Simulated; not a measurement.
# B6Ni3Er2, BLYP: a self-consistent calculation at fixed positions

Program: an electronic-structure code (development build), plane waves with its own PAW datasets. The cell is strained, with displaced atoms. It was generated, and needn't be a real material.

## Input

Lengths are in Å, energies in eV and positions fractional. Keys for the starting density, mixing and convergence are left out.

```yaml
crystal:
  lattice:
    - [3.950731, 4.251399, 0.035991]
    - [3.986417, -4.283236, 0.087819]
    - [-0.055659, 0.020786, -3.545872]
  atoms:
    - { symbol: B, position: [0.324406, 0.325864, 0.504959] }
    - { symbol: B, position: [0.672219, 0.674492, 0.501304] }
    - { symbol: Ni, position: [0.000892, 0.001528, 0.502934] }
    - { symbol: B, position: [0.387098, 0.081278, 0.506392] }
    - { symbol: B, position: [0.605747, 0.925607, 0.501515] }
    - { symbol: B, position: [0.073976, 0.389112, 0.499175] }
    - { symbol: B, position: [0.926416, 0.60609, 0.492194] }
    - { symbol: Ni, position: [0.22374, 0.223785, 0.008961] }
    - { symbol: Ni, position: [0.772121, 0.777987, 0.99937] }
    - { symbol: Er, position: [0.274189, 0.724566, 0.999475] }
    - { symbol: Er, position: [0.727363, 0.275507, 0.001294] }
kpoints:
  mp_grid: { grid: [3, 3, 5], shift: [0.5, 0.0, 0.0] }
magnetization:
  spin_polarized: false
scf:
  occupations: { method: gaussian, width: 0.1407 }
  lower_state_search: "off"
hamiltonian:
  pseudopotentials: { kind: paw }
  xc: blyp
basis:
  ecutwfc: 420
```

## Result

- Free energy: -42702.8516 eV per cell, -3882.0774 eV per atom (its zero depends on the PAW datasets)
- Energy extrapolated to zero smearing: -42702.6064 eV per cell
- Valence electrons: 116
- k-points at the start of the run: 23
- Spin: not polarised

Electrons near each atom are the smooth valence density's integral over a sphere (radii in Å: B 1.15, Ni 1.38, Er 1.40). The spheres may overlap, only waves up to 11 Å⁻¹ are summed, and the values aren't ionic charges.

| Atom | Electrons |
|---|---|
| B 1 | 3.77 |
| B 2 | 3.67 |
| Ni 3 | 17.90 |
| B 4 | 3.51 |
| B 5 | 3.44 |
| B 6 | 3.52 |
| B 7 | 3.45 |
| Ni 8 | 18.39 |
| Ni 9 | 18.35 |
| Er 10 | 20.08 |
| Er 11 | 20.08 |

Long-wave Fourier components of the smooth valence density, as its integral over the cell times exp(-iG·r), in electrons:

| h k l | d, Å | Re | Im |
|---|---|---|---|
| 0 1 0 | 5.834 | 14.3 | -0.34 |
| 1 0 0 | 5.788 | 14.3 | -0.12 |
| 1 -1 0 | 4.267 | 14.1 | 0.80 |
| 1 1 0 | 3.967 | 10.1 | -0.70 |
| 0 0 1 | 3.544 | 36.0 | -0.51 |
| 0 1 -1 | 3.072 | -11.8 | -0.01 |
| 1 0 -1 | 3.043 | -12.3 | 0.28 |
| 1 0 1 | 3.003 | -13.3 | 0.24 |
| 0 1 1 | 2.988 | -13.5 | 0.48 |
| 0 2 0 | 2.917 | -38.5 | -0.01 |
| 2 0 0 | 2.894 | -38.8 | -0.56 |
| 1 -1 1 | 2.742 | -13.6 | 0.23 |
| 1 -1 -1 | 2.711 | -13.3 | 0.87 |
| 1 1 -1 | 2.685 | -3.71 | -0.86 |

This state isn't known to be the ground state.
